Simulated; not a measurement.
# C3O2NH7, r2SCAN: a self-consistent calculation at fixed positions

Program: an electronic-structure code (development build), plane waves with its own PAW datasets. The system is an isolated atom, molecule or cluster in a periodic box.

## Input

Lengths are in Å, energies in eV and positions fractional. Keys for the starting density, mixing and convergence are left out.

```yaml
crystal:
  lattice:
    - [15.746666, 0.0, 0.0]
    - [0.0, 14.750903, 0.0]
    - [0.0, 0.0, 14.79324]
  atoms:
    - { symbol: C, position: [0.480630742, 0.450258915, 0.453778187] }
    - { symbol: O, position: [0.558148232, 0.451579937, 0.508152911] }
    - { symbol: C, position: [0.587739097, 0.541512815, 0.51763262] }
    - { symbol: O, position: [0.517081317, 0.609280502, 0.522352123] }
    - { symbol: "N", position: [0.450787458, 0.565476504, 0.562460779] }
    - { symbol: C, position: [0.4241718, 0.504581679, 0.490484707] }
    - { symbol: H, position: [0.506272539, 0.475579636, 0.389601307] }
    - { symbol: H, position: [0.475293927, 0.390719498, 0.437019605] }
    - { symbol: H, position: [0.629068874, 0.560226672, 0.462311614] }
    - { symbol: H, position: [0.633988203, 0.55217123, 0.57131236] }
    - { symbol: H, position: [0.468866386, 0.545514384, 0.610398693] }
    - { symbol: H, position: [0.366011797, 0.45742456, 0.52683097] }
    - { symbol: H, position: [0.379406975, 0.540167875, 0.441104006] }
kpoints:
  mp_grid: { grid: [1, 1, 1], shift: [0.0, 0.0, 0.0] }
magnetization:
  spin_polarized: false
scf:
  occupations: { method: fermi_dirac }
  lower_state_search: "off"
hamiltonian:
  pseudopotentials: { kind: paw }
  xc: r2scan
basis:
  ecutwfc: 500
```

## Result

- Free energy: -2381.5968 eV per cell, -183.1998 eV per atom (its zero depends on the PAW datasets)
- Energy extrapolated to zero smearing: -2381.5968 eV per cell
- Valence electrons: 36
- k-points at the start of the run: 1
- Spin: not polarised

Electrons near each atom are the smooth valence density's integral over a sphere (radii in Å: C 1.06, O 0.95, N 1.02, H 0.66). The spheres may overlap, only waves up to 11 Å⁻¹ are summed, and the values aren't ionic charges.

| Atom | Electrons |
|---|---|
| C 1 | 5.26 |
| O 2 | 5.96 |
| C 3 | 4.81 |
| O 4 | 5.97 |
| N 5 | 5.87 |
| C 6 | 4.91 |
| H 7 | 0.90 |
| H 8 | 1.14 |
| H 9 | 0.91 |
| H 10 | 0.90 |
| H 11 | 1.45 |
| H 12 | 0.72 |
| H 13 | 0.83 |

Long-wave Fourier components of the smooth valence density, as its integral over the cell times exp(-iG·r), in electrons:

| h k l | d, Å | Re | Im |
|---|---|---|---|
| 1 0 0 | 15.747 | -32.5 | 0.76 |
| 0 0 1 | 14.793 | -34.0 | 1.78 |
| 0 1 0 | 14.751 | -32.4 | 4.12 |
| 1 0 1 | 10.782 | 30.4 | -2.44 |
| 1 0 -1 | 10.782 | 30.9 | 0.69 |
| 1 1 0 | 10.765 | 28.9 | -4.32 |
| 1 -1 0 | 10.765 | 29.4 | 3.14 |
| 0 1 1 | 10.445 | 28.6 | -5.34 |
| 0 1 -1 | 10.445 | 32.6 | -2.40 |
| 1 1 1 | 8.704 | -25.1 | 5.65 |
| 1 1 -1 | 8.704 | -29.4 | 2.80 |
| 1 -1 1 | 8.704 | -29.5 | -1.69 |
| 1 -1 -1 | 8.704 | -26.0 | -3.95 |
| 2 0 0 | 7.873 | 23.6 | -1.16 |

This state isn't known to be the ground state.
